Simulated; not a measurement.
# GaHSiCa, PBE: a self-consistent calculation at fixed positions

Program: an electronic-structure code (development build), plane waves with its own PAW datasets. The cell is disordered. It was generated, and needn't be a real material.

## Input

Lengths are in Å, energies in eV and positions fractional. Keys for the starting density, mixing and convergence are left out.

```yaml
crystal:
  lattice:
    - [4.270982, 0.631317, 0.533595]
    - [1.285523, 4.05712, -0.091866]
    - [0.873927, 0.15918, 4.854601]
  atoms:
    - { symbol: Ga, position: [0.879649, 0.987064, 0.75292] }
    - { symbol: H, position: [0.526864, 0.090462, 0.165278] }
    - { symbol: Si, position: [0.447186, 0.690324, 0.916486] }
    - { symbol: Ca, position: [0.890577, 0.507276, 0.305003] }
kpoints:
  mp_grid: { grid: [5, 5, 4], shift: [0.5, 0.0, 0.0] }
magnetization:
  spin_polarized: false
scf:
  occupations: { method: fermi_dirac }
  lower_state_search: "off"
hamiltonian:
  pseudopotentials: { kind: paw }
  xc: pbe
basis:
  ecutwfc: 420
```

## Result

- Free energy: -6251.5476 eV per cell, -1562.8869 eV per atom (its zero depends on the PAW datasets)
- Energy extrapolated to zero smearing: -6251.5317 eV per cell
- Valence electrons: 28
- k-points at the start of the run: 51
- Spin: not polarised

Electrons near each atom are the smooth valence density's integral over a sphere (radii in Å: Ga 1.40, H 0.66, Si 1.40, Ca 1.40). The spheres may overlap, only waves up to 11 Å⁻¹ are summed, and the values aren't ionic charges.

| Atom | Electrons |
|---|---|
| Ga 1 | 11.97 |
| H 2 | 0.58 |
| Si 3 | 3.16 |
| Ca 4 | 8.47 |

Long-wave Fourier components of the smooth valence density, as its integral over the cell times exp(-iG·r), in electrons:

| h k l | d, Å | Re | Im |
|---|---|---|---|
| 0 0 1 | 4.695 | 0.14 | 4.37 |
| 0 1 0 | 3.828 | 3.48 | 2.47 |
| 1 0 0 | 3.740 | 9.94 | 10.7 |
| 1 1 0 | 3.555 | 2.04 | 2.83 |
| 1 0 1 | 3.483 | -5.81 | 0.86 |
| 1 1 1 | 3.184 | -7.17 | 12.3 |
| 0 1 -1 | 3.085 | 3.28 | -13.1 |
| 0 1 1 | 2.861 | 0.73 | 13.7 |
| 1 1 -1 | 2.579 | 9.82 | -8.79 |
| 1 0 -1 | 2.571 | 0.75 | -3.82 |
| 0 0 2 | 2.348 | -11.4 | 2.74 |
| 1 0 2 | 2.330 | -9.92 | -4.91 |
| 1 -1 0 | 2.234 | 2.28 | 1.84 |
| 1 -1 1 | 2.221 | -6.58 | 10.3 |

This state isn't known to be the ground state.
